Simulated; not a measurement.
# Mn4Sr, a composed functional: a self-consistent calculation at fixed positions

Program: an electronic-structure code (development build), plane waves with its own PAW datasets. The cell is a known structure type with other elements put in, at an estimated volume. It was generated, and needn't be a real material.

## Input

Lengths are in Å, energies in eV and positions fractional. Keys for the starting density, mixing and convergence are left out.

```yaml
crystal:
  lattice:
    - [0.0, 4.436922, 0.0]
    - [4.436922, 0.0, 0.0]
    - [2.218461, 2.218461, -5.534967]
  atoms:
    - { symbol: Mn, position: [0.75, 0.25, 0.5], spin: 4.5 }
    - { symbol: Mn, position: [0.25, 0.75, 0.5], spin: -4.5 }
    - { symbol: Mn, position: [0.39572, 0.39572, 0.20856], spin: 4.5 }
    - { symbol: Mn, position: [0.60428, 0.60428, 0.79144], spin: -4.5 }
    - { symbol: Sr, position: [0.0, 0.0, 0.0] }
kpoints:
  mp_grid: { grid: [3, 3, 2], shift: [0, 0, 0] }
magnetization:
  spin_polarized: true
scf:
  occupations: { method: fermi_dirac }
hamiltonian:
  pseudopotentials: { kind: paw }
  xc: { exchange: pbesol, correlation: pbesol, exx: { coeff: 0.32 } }
basis:
  ecutwfc: 420
```

## Result

The hybrid ran on the mesh above. Its free energy and density were then corrected to a 5×5×3 mesh, by adding the change that a PBEsol run showed between the two meshes.

- Free energy: -19028.0794 eV per cell, -3805.6159 eV per atom (its zero depends on the PAW datasets)
- Valence electrons: 70
- k-points at the start of the run: 10
- Spin: collinear
- Total spin moment of the cell: about 0.1 μB

Electrons near each atom are the smooth valence density's integral over a sphere (radii in Å: Mn 1.40, Sr 1.40). The spheres may overlap, only waves up to 11 Å⁻¹ are summed, and the values aren't ionic charges. The spin moments are the program's own, from other spheres that don't overlap.

| Atom | Electrons | Spin moment, μB |
|---|---|---|
| Mn 1 | 13.95 | 4.46 |
| Mn 2 | 13.96 | -4.43 |
| Mn 3 | 14.18 | 4.04 |
| Mn 4 | 14.18 | -4.02 |
| Sr 5 | 8.07 | 0.01 |

Long-wave Fourier components of the smooth valence density, as its integral over the cell times exp(-iG·r), in electrons:

| h k l | d, Å | Re | Im |
|---|---|---|---|
| 0 0 1 | 5.535 | -11.9 | 0.01 |
| 0 1 0 | 4.118 | -12.8 | 0.01 |
| 0 1 1 | 4.118 | -12.8 | -0.01 |
| 1 0 0 | 4.118 | -12.8 | 0.00 |
| 1 0 1 | 4.118 | -12.8 | 0.01 |
| 1 1 1 | 3.137 | 4.78 | -0.01 |
| 1 -1 0 | 3.137 | 4.80 | 0.00 |
| 0 1 2 | 2.837 | 11.9 | -0.01 |
| 0 1 -1 | 2.837 | 11.9 | 0.02 |
| 1 0 2 | 2.837 | 11.9 | 0.00 |
| 1 0 -1 | 2.837 | 11.9 | 0.00 |
| 0 0 2 | 2.768 | 6.80 | 0.02 |
| 1 1 0 | 2.729 | 28.3 | 0.00 |
| 1 1 2 | 2.729 | 28.4 | -0.01 |

This state isn't known to be the ground state.
